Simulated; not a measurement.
# Co4B2, PBE0: a self-consistent calculation at fixed positions

Program: an electronic-structure code (development build), plane waves with its own PAW datasets. The cell matches entry 1010475 of the Crystallography Open Database, at 0.988 times its volume per atom.

## Input

Lengths are in Å, energies in eV and positions fractional. Keys for the starting density, mixing and convergence are left out.

```yaml
crystal:
  lattice:
    - [-2.493135, 2.493135, 2.097699]
    - [2.493135, -2.493135, 2.097699]
    - [2.493135, 2.493135, -2.097699]
  atoms:
    - { symbol: Co, position: [0.417, 0.417, 0.334] }
    - { symbol: Co, position: [0.583, 0.917, 0.0] }
    - { symbol: Co, position: [0.083, 0.083, 0.666] }
    - { symbol: Co, position: [0.917, 0.583, 0.0] }
    - { symbol: B, position: [0.0, 0.5, 0.5] }
    - { symbol: B, position: [0.5, 0.0, 0.5] }
kpoints:
  mp_grid: { grid: [3, 3, 3], shift: [0, 0, 0] }
magnetization:
  spin_polarized: false
scf:
  occupations: { method: fermi_dirac }
hamiltonian:
  pseudopotentials: { kind: paw }
  xc: pbe0
basis:
  ecutwfc: 420
```

## Result

The hybrid ran on the mesh above. Its free energy and density were then corrected to a 6×6×5 mesh, by adding the change that a PBE run showed between the two meshes.

- Free energy: -20806.7151 eV per cell, -3467.7858 eV per atom (its zero depends on the PAW datasets)
- Valence electrons: 74
- k-points at the start of the run: 6
- Spin: not polarised

Electrons near each atom are the smooth valence density's integral over a sphere (radii in Å: Co 1.39, B 1.15). The spheres may overlap, only waves up to 11 Å⁻¹ are summed, and the values aren't ionic charges.

| Atom | Electrons |
|---|---|
| Co 1 | 17.39 |
| Co 2 | 17.39 |
| Co 3 | 17.39 |
| Co 4 | 17.39 |
| B 5 | 3.14 |
| B 6 | 3.14 |

Long-wave Fourier components of the smooth valence density, as its integral over the cell times exp(-iG·r), in electrons:

| h k l | d, Å | Re | Im |
|---|---|---|---|
| 0 0 1 | 3.526 | 10.2 | 0.00 |
| 1 -1 0 | 3.526 | 10.2 | 0.00 |
| 1 -1 1 | 2.493 | -21.0 | 0.00 |
| 1 -1 -1 | 2.493 | -21.0 | 0.00 |
| 1 1 -1 | 2.098 | -38.8 | 0.00 |
| 0 1 1 | 1.969 | 0.00 | 28.2 |
| 0 1 -2 | 1.969 | 0.00 | 28.2 |
| 1 0 1 | 1.969 | 0.00 | 28.2 |
| 1 0 -2 | 1.969 | 0.00 | 28.2 |
| 1 -2 0 | 1.969 | 0.00 | 28.2 |
| 1 -2 1 | 1.969 | 0.00 | 28.2 |
| 2 -1 0 | 1.969 | 0.00 | -28.2 |
| 2 -1 -1 | 1.969 | 0.00 | -28.2 |
| 0 2 -1 | 1.803 | -9.14 | 0.00 |

This state isn't known to be the ground state.
